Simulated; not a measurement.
# Cr2O6Y2, PBE +U: a self-consistent calculation at fixed positions

Program: an electronic-structure code (development build), plane waves with its own PAW datasets. The cell is a known structure type with other elements put in, at an estimated volume. It was generated, and needn't be a real material.

## Input

Lengths are in Å, energies in eV and positions fractional. Keys for the starting density, mixing and convergence are left out.

```yaml
crystal:
  lattice:
    - [0.0, 3.96914423, 3.96914423]
    - [3.96914423, 0.0, 3.96914423]
    - [3.96914423, 3.96914423, 0.0]
  atoms:
    - { symbol: Cr, position: [0.0, 0.0, 0.0], spin: -1.0 }
    - { symbol: Cr, position: [0.5, 0.5, 0.5], spin: 1.0 }
    - { symbol: O, position: [0.75, 0.25, 0.25] }
    - { symbol: O, position: [0.25, 0.75, 0.75] }
    - { symbol: O, position: [0.25, 0.75, 0.25] }
    - { symbol: O, position: [0.75, 0.25, 0.75] }
    - { symbol: O, position: [0.25, 0.25, 0.75] }
    - { symbol: O, position: [0.75, 0.75, 0.25] }
    - { symbol: "Y", position: [0.25, 0.25, 0.25] }
    - { symbol: "Y", position: [0.75, 0.75, 0.75] }
kpoints:
  mp_grid: { grid: [4, 4, 4], shift: [0.0, 0.0, 0.0] }
magnetization:
  spin_polarized: true
scf:
  occupations: { method: gaussian, width: 0.0156 }
hamiltonian:
  pseudopotentials: { kind: paw }
  xc: pbe
  hubbard:
    projectors: all-electron-ortho-atomic
    sites: [{ species: Cr, l: d, u_eff: 3.36 }]
basis:
  ecutwfc: 420
```

## Result

- Free energy: -17863.2220 eV per cell, -1786.3222 eV per atom (its zero depends on the PAW datasets)
- Energy extrapolated to zero smearing: -17863.2220 eV per cell
- Valence electrons: 86
- k-points at the start of the run: 8
- Spin: collinear
- Total spin moment of the cell: about 0.0 μB

Electrons near each atom are the smooth valence density's integral over a sphere (radii in Å: Cr 1.40, O 0.95, Y 1.40). The spheres may overlap, only waves up to 11 Å⁻¹ are summed, and the values aren't ionic charges. The spin moments are the program's own, from other spheres that don't overlap.

| Atom | Electrons | Spin moment, μB |
|---|---|---|
| Cr 1 | 14.07 | -2.42 |
| Cr 2 | 14.07 | 2.42 |
| O 3 | 5.68 | 0.00 |
| O 4 | 5.68 | 0.00 |
| O 5 | 5.68 | 0.00 |
| O 6 | 5.68 | 0.00 |
| O 7 | 5.68 | 0.00 |
| O 8 | 5.68 | 0.00 |
| Y 9 | 8.50 | 0.00 |
| Y 10 | 8.50 | 0.00 |

Long-wave Fourier components of the smooth valence density, as the integral over the cell of the density times exp(-iG·r), in electrons:

| h k l | d, Å | Re | Im |
|---|---|---|---|
| 0 1 1 | 3.969 | 18.5 | 0.00 |
| 1 0 1 | 3.969 | 18.5 | 0.00 |
| 1 1 0 | 3.969 | 18.5 | 0.00 |
| 1 2 1 | 2.807 | 18.6 | 0.00 |
| 2 1 1 | 2.807 | 18.6 | 0.00 |
| 0 1 -1 | 2.807 | 18.6 | 0.00 |
| 1 0 -1 | 2.807 | 18.6 | 0.00 |
| 1 1 2 | 2.807 | 18.6 | 0.00 |
| 1 -1 0 | 2.807 | 18.6 | 0.00 |
| 2 2 2 | 2.292 | -13.6 | 0.00 |
| 0 0 2 | 2.292 | -13.6 | 0.00 |
| 0 2 0 | 2.292 | -13.6 | 0.00 |
| 2 0 0 | 2.292 | -13.6 | 0.00 |
| 0 2 2 | 1.985 | 36.5 | 0.00 |

This state isn't known to be the ground state.
